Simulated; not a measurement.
# ThNi2, a composed functional: a self-consistent calculation at fixed positions

Program: an electronic-structure code (development build), plane waves with its own PAW datasets. The cell matches entry 1538951 of the Crystallography Open Database, at 1.006 times its volume per atom.

## Input

Lengths are in Å, energies in eV and positions fractional. Keys for the starting density, mixing and convergence are left out.

```yaml
crystal:
  lattice:
    - [1.987402, 3.442279, 0.0]
    - [-1.987402, 3.442279, 0.0]
    - [0.0, 0.0, 3.852565]
  atoms:
    - { symbol: Th, position: [0.0, 0.0, 0.0] }
    - { symbol: Ni, position: [0.3333, 0.3334, 0.5] }
    - { symbol: Ni, position: [0.6666, 0.6667, 0.5] }
kpoints:
  mp_grid: { grid: [5, 5, 5], shift: [0.0, 0.0, 0.0] }
magnetization:
  spin_polarized: false
scf:
  occupations: { method: fermi_dirac, width: 0.0367 }
  lower_state_search: "off"
hamiltonian:
  pseudopotentials: { kind: paw }
  xc: { exchange: slater, correlation: lda }
basis:
  ecutwfc: 420
```

## Result

- Free energy: -24420.2744 eV per cell, -8140.0915 eV per atom (its zero depends on the PAW datasets)
- Energy extrapolated to zero smearing: -24420.2640 eV per cell
- Valence electrons: 48
- k-points at the start of the run: 27
- Spin: not polarised

Electrons near each atom are the smooth valence density's integral over a sphere (radii in Å: Th 1.40, Ni 1.38). The spheres may overlap, only waves up to 11 Å⁻¹ are summed, and the values aren't ionic charges.

| Atom | Electrons |
|---|---|
| Th 1 | 8.58 |
| Ni 2 | 17.97 |
| Ni 3 | 17.97 |

Long-wave Fourier components of the smooth valence density, as its integral over the cell times exp(-iG·r), in electrons:

| h k l | d, Å | Re | Im |
|---|---|---|---|
| 0 0 1 | 3.853 | -24.4 | 0.00 |
| 0 1 0 | 3.442 | -9.58 | 0.00 |
| 1 0 0 | 3.442 | -9.58 | 0.00 |
| 1 1 0 | 3.442 | -9.57 | 0.00 |
| 0 1 1 | 2.567 | 15.1 | 0.00 |
| 0 1 -1 | 2.567 | 15.1 | 0.00 |
| 1 0 1 | 2.567 | 15.1 | 0.00 |
| 1 0 -1 | 2.567 | 15.1 | 0.00 |
| 1 1 1 | 2.567 | 15.1 | 0.00 |
| 1 1 -1 | 2.567 | 15.1 | 0.00 |
| 1 -1 0 | 1.987 | 21.8 | 0.01 |
| 1 2 0 | 1.987 | 21.8 | -0.01 |
| 2 1 0 | 1.987 | 21.8 | 0.01 |
| 0 0 2 | 1.926 | 20.9 | 0.00 |

This state isn't known to be the ground state.
